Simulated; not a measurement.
# TmPb3, a composed functional +U: a self-consistent calculation at fixed positions

Program: an electronic-structure code (development build), plane waves with its own PAW datasets. The cell is strained, with displaced atoms. It was generated, and needn't be a real material.

## Input

Lengths are in Å, energies in eV and positions fractional. Keys for the starting density, mixing and convergence are left out.

```yaml
crystal:
  lattice:
    - [4.917534, 0.141285, 0.040444]
    - [0.141285, 4.924569, 0.126632]
    - [0.040444, 0.126632, 5.053163]
  atoms:
    - { symbol: Tm, position: [0.987832, 0.978449, 0.977552] }
    - { symbol: Pb, position: [0.92107, 0.578241, 0.442681] }
    - { symbol: Pb, position: [0.517965, 0.976538, 0.461984] }
    - { symbol: Pb, position: [0.520035, 0.542433, 0.032243] }
kpoints:
  mp_grid: { grid: [4, 4, 4], shift: [0.0, 0.5, 0.5] }
magnetization:
  spin_polarized: false
scf:
  occupations: { method: fermi_dirac }
hamiltonian:
  pseudopotentials: { kind: paw }
  xc:
    exchange: { pbe: { weight: 1.0, kappa: 0.953, mu: 0.139 } }
    correlation: { pbe: { weight: 1.0, beta: 0.0782 } }
  hubbard:
    projectors: all-electron-ortho-atomic
    sites: [{ species: Tm, l: f, u: 4.18, j: 0.98 }]
basis:
  ecutwfc: 420
```

## Result

- Free energy: -48080.6961 eV per cell, -12020.1740 eV per atom (its zero depends on the PAW datasets)
- Energy extrapolated to zero smearing: -48080.5677 eV per cell
- Valence electrons: 65
- k-points at the start of the run: 32
- Spin: not polarised

Electrons near each atom are the smooth valence density's integral over a sphere (radii in Å: Tm 1.40, Pb 1.40). The spheres may overlap, only waves up to 11 Å⁻¹ are summed, and the values aren't ionic charges.

| Atom | Electrons |
|---|---|
| Tm 1 | 20.89 |
| Pb 2 | 12.15 |
| Pb 3 | 12.10 |
| Pb 4 | 12.07 |

Eigenvalues of the Hubbard occupation matrices (for one spin):

- Tm 1 4f: 0.83 0.84 0.84 0.99 0.99 0.99 1.00

Long-wave Fourier components of the smooth valence density, as its integral over the cell times exp(-iG·r), in electrons:

| h k l | d, Å | Re | Im |
|---|---|---|---|
| 0 0 1 | 5.048 | 9.25 | -5.88 |
| 0 1 0 | 4.914 | 10.0 | 12.1 |
| 1 0 0 | 4.911 | 7.46 | 9.16 |
| 0 1 1 | 3.613 | 9.37 | 4.28 |
| 1 1 0 | 3.577 | 7.39 | 0.00 |
| 1 0 1 | 3.545 | 11.4 | 1.02 |
| 1 0 -1 | 3.496 | 7.98 | -5.83 |
| 0 1 -1 | 3.436 | 5.58 | -5.05 |
| 1 -1 0 | 3.379 | 12.3 | -4.68 |
| 1 1 1 | 2.985 | 35.1 | 5.98 |
| 1 1 -1 | 2.856 | 35.8 | -4.10 |
| 1 -1 -1 | 2.841 | 33.5 | 0.07 |
| 1 -1 1 | 2.776 | 30.2 | 7.30 |
| 0 0 2 | 2.524 | 29.2 | 8.30 |

This state isn't known to be the ground state.
